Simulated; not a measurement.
# Ba4Ge2Ga2N2, a composed functional: a self-consistent calculation at fixed positions

Program: an electronic-structure code (development build), plane waves with its own PAW datasets. The cell is strained, with displaced atoms. It was generated, and needn't be a real material.

## Input

Lengths are in Å, energies in eV and positions fractional. Keys for the starting density, mixing and convergence are left out.

```yaml
crystal:
  lattice:
    - [7.37197, -0.004285, 0.08372]
    - [-0.002488, 4.189466, 0.03331]
    - [-2.961663, 0.071514, 8.724028]
  atoms:
    - { symbol: Ba, position: [0.821681, 0.22646, 0.078004] }
    - { symbol: Ba, position: [0.219608, 0.722702, 0.995418] }
    - { symbol: Ba, position: [0.805725, 0.215756, 0.601597] }
    - { symbol: Ba, position: [0.173847, 0.734034, 0.378979] }
    - { symbol: Ge, position: [0.342661, 0.218411, 0.72185] }
    - { symbol: Ge, position: [0.653826, 0.726708, 0.302268] }
    - { symbol: Ga, position: [0.461063, 0.245608, 0.232925] }
    - { symbol: Ga, position: [0.552005, 0.781255, 0.75916] }
    - { symbol: "N", position: [0.172123, 0.229468, 0.164453] }
    - { symbol: "N", position: [0.824758, 0.753154, 0.825383] }
kpoints:
  mp_grid: { grid: [3, 4, 2], shift: [0.0, 0.5, 0.5] }
magnetization:
  spin_polarized: false
scf:
  occupations: { method: gaussian, width: 0.0196 }
  lower_state_search: "off"
hamiltonian:
  pseudopotentials: { kind: paw }
  xc: { exchange: { b88: 0.23, rpbe: 0.77 }, correlation: vwn5 }
basis:
  ecutwfc: 420
```

## Result

- Free energy: -41222.0621 eV per cell, -4122.2062 eV per atom (its zero depends on the PAW datasets)
- Energy extrapolated to zero smearing: -41222.0621 eV per cell
- Valence electrons: 104
- k-points at the start of the run: 12
- Spin: not polarised

Electrons near each atom are the smooth valence density's integral over a sphere (radii in Å: Ba 1.40, Ge 1.40, Ga 1.40, N 1.02). The spheres may overlap, only waves up to 11 Å⁻¹ are summed, and the values aren't ionic charges.

| Atom | Electrons |
|---|---|
| Ba 1 | 7.45 |
| Ba 2 | 7.49 |
| Ba 3 | 7.39 |
| Ba 4 | 7.41 |
| Ge 5 | 12.93 |
| Ge 6 | 13.07 |
| Ga 7 | 12.27 |
| Ga 8 | 12.32 |
| N 9 | 4.82 |
| N 10 | 4.71 |

Long-wave Fourier components of the smooth valence density, as its integral over the cell times exp(-iG·r), in electrons:

| h k l | d, Å | Re | Im |
|---|---|---|---|
| 0 0 1 | 8.756 | 3.23 | -3.76 |
| 1 0 0 | 7.008 | -21.9 | 0.58 |
| 1 0 -1 | 6.554 | 2.63 | -1.94 |
| 1 0 1 | 4.793 | 5.13 | -5.31 |
| 0 0 2 | 4.378 | -35.1 | -2.56 |
| 1 0 -2 | 4.373 | 34.5 | 0.96 |
| 0 1 0 | 4.189 | 4.09 | 0.00 |
| 0 1 1 | 3.803 | -2.55 | 4.12 |
| 0 1 -1 | 3.756 | 2.41 | -7.07 |
| 2 0 -1 | 3.670 | 16.5 | 3.87 |
| 1 1 0 | 3.602 | -15.3 | -0.69 |
| 1 -1 0 | 3.589 | 11.7 | 0.23 |
| 1 -1 -1 | 3.543 | 3.68 | 0.96 |
| 1 1 -1 | 3.517 | -2.61 | 7.69 |

This state isn't known to be the ground state.
